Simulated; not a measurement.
# SnRb2I6, r2SCAN: a self-consistent calculation at fixed positions

Program: an electronic-structure code (development build), plane waves with its own PAW datasets. The cell is a crystal's, with a point defect. It was generated, and needn't be a real material.

## Input

Lengths are in Å, energies in eV and positions fractional. Keys for the starting density, mixing and convergence are left out.

```yaml
crystal:
  lattice:
    - [-0.017412, 5.565451, 5.664839]
    - [5.645262, -0.031203, 5.67863]
    - [5.588116, 5.522095, 0.025944]
  atoms:
    - { symbol: Sn, position: [0.008679, 0.005696, 0.003816] }
    - { symbol: Rb, position: [0.254618, 0.264909, 0.227817] }
    - { symbol: I, position: [0.75503, 0.755811, 0.756334] }
    - { symbol: I, position: [0.740453, 0.268864, 0.249312] }
    - { symbol: I, position: [0.246096, 0.739197, 0.249542] }
    - { symbol: Rb, position: [0.234327, 0.758627, 0.770833] }
    - { symbol: I, position: [0.735758, 0.251833, 0.763674] }
    - { symbol: I, position: [0.252495, 0.246758, 0.741032] }
    - { symbol: I, position: [0.771419, 0.719023, 0.247625] }
kpoints:
  mp_grid: { grid: [3, 3, 3], shift: [0.5, 0.5, 0.0] }
magnetization:
  spin_polarized: false
scf:
  occupations: { method: fermi_dirac, width: 0.058 }
  lower_state_search: "off"
hamiltonian:
  pseudopotentials: { kind: paw }
  xc: r2scan
basis:
  ecutwfc: 500
```

## Result

- Free energy: -57767.6369 eV per cell, -6418.6263 eV per atom (its zero depends on the PAW datasets)
- Energy extrapolated to zero smearing: -57767.5977 eV per cell
- Valence electrons: 134
- k-points at the start of the run: 14
- Spin: not polarised

Electrons near each atom are the smooth valence density's integral over a sphere (radii in Å: Sn 1.40, Rb 1.40, I 1.40). The spheres may overlap, only waves up to 11 Å⁻¹ are summed, and the values aren't ionic charges.

| Atom | Electrons |
|---|---|
| Sn 1 | 12.28 |
| Rb 2 | 7.44 |
| I 3 | 15.03 |
| I 4 | 15.09 |
| I 5 | 15.15 |
| Rb 6 | 7.51 |
| I 7 | 15.11 |
| I 8 | 15.13 |
| I 9 | 15.08 |

Long-wave Fourier components of the smooth valence density, as the integral over the cell of the density times exp(-iG·r), in electrons:

| h k l | d, Å | Re | Im |
|---|---|---|---|
| 0 1 0 | 6.522 | 6.77 | -0.56 |
| 1 0 0 | 6.501 | 13.0 | 15.1 |
| 1 1 1 | 6.473 | 11.4 | -17.0 |
| 0 0 1 | 6.434 | 15.4 | -0.28 |
| 1 1 0 | 5.659 | 11.2 | 1.80 |
| 0 1 1 | 5.625 | 26.5 | 6.77 |
| 1 0 1 | 5.559 | 11.1 | -1.54 |
| 1 2 1 | 4.003 | 10.1 | -3.36 |
| 1 -1 0 | 3.981 | 9.36 | -7.98 |
| 1 0 -1 | 3.975 | 9.84 | 2.04 |
| 2 1 1 | 3.970 | -4.18 | -5.63 |
| 0 1 -1 | 3.961 | -3.89 | -5.93 |
| 1 1 2 | 3.928 | 9.59 | 2.00 |
| 1 2 0 | 3.413 | 8.34 | -13.4 |

This state isn't known to be the ground state.
